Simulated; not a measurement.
# Cr, PBE: a self-consistent calculation at fixed positions

Program: an electronic-structure code (development build), plane waves with its own PAW datasets. The system is an isolated atom, molecule or cluster in a periodic box.

## Input

Lengths are in Å, energies in eV and positions fractional. Keys for the starting density, mixing and convergence are left out.

```yaml
crystal:
  lattice:
    - [6.020462, 0.0, 0.0]
    - [0.0, 8.426514, 0.0]
    - [0.0, 0.0, 8.266497]
  atoms:
    - { symbol: Cr, position: [0.056781, 0.777639, 0.810078] }
kpoints:
  mp_grid: { grid: [1, 1, 1], shift: [0.0, 0.0, 0.0] }
magnetization:
  spin_polarized: false
scf:
  occupations: { method: fermi_dirac }
  lower_state_search: "off"
hamiltonian:
  pseudopotentials: { kind: paw }
  xc: pbe
basis:
  ecutwfc: 420
```

## Result

- Free energy: -3369.5617 eV per cell, -3369.5617 eV per atom (its zero depends on the PAW datasets)
- Energy extrapolated to zero smearing: -3369.1655 eV per cell
- Valence electrons: 14
- k-points at the start of the run: 1
- Spin: not polarised

Electrons near each atom are the smooth valence density's integral over a sphere (radii in Å: Cr 1.40). The spheres may overlap, only waves up to 11 Å⁻¹ are summed, and the values aren't ionic charges.

| Atom | Electrons |
|---|---|
| Cr 1 | 12.54 |

Long-wave Fourier components of the smooth valence density, as its integral over the cell times exp(-iG·r), in electrons:

| h k l | d, Å | Re | Im |
|---|---|---|---|
| 0 1 0 | 8.427 | 2.25 | 12.9 |
| 0 0 1 | 8.267 | 4.80 | 12.1 |
| 1 0 0 | 6.021 | 11.4 | -4.26 |
| 0 1 1 | 5.901 | -10.4 | 6.41 |
| 0 1 -1 | 5.901 | 12.0 | 2.48 |
| 1 1 0 | 4.899 | 5.85 | 9.97 |
| 1 -1 0 | 4.899 | -2.11 | -11.4 |
| 1 0 1 | 4.867 | 7.73 | 8.56 |
| 1 0 -1 | 4.867 | 0.24 | -11.5 |
| 1 1 1 | 4.214 | -6.76 | 8.67 |
| 1 1 -1 | 4.214 | 10.9 | -1.67 |
| 1 -1 1 | 4.214 | 9.30 | -5.84 |
| 1 -1 -1 | 4.214 | -10.8 | -2.12 |
| 0 2 0 | 4.213 | -10.4 | 3.77 |

This state isn't known to be the ground state.
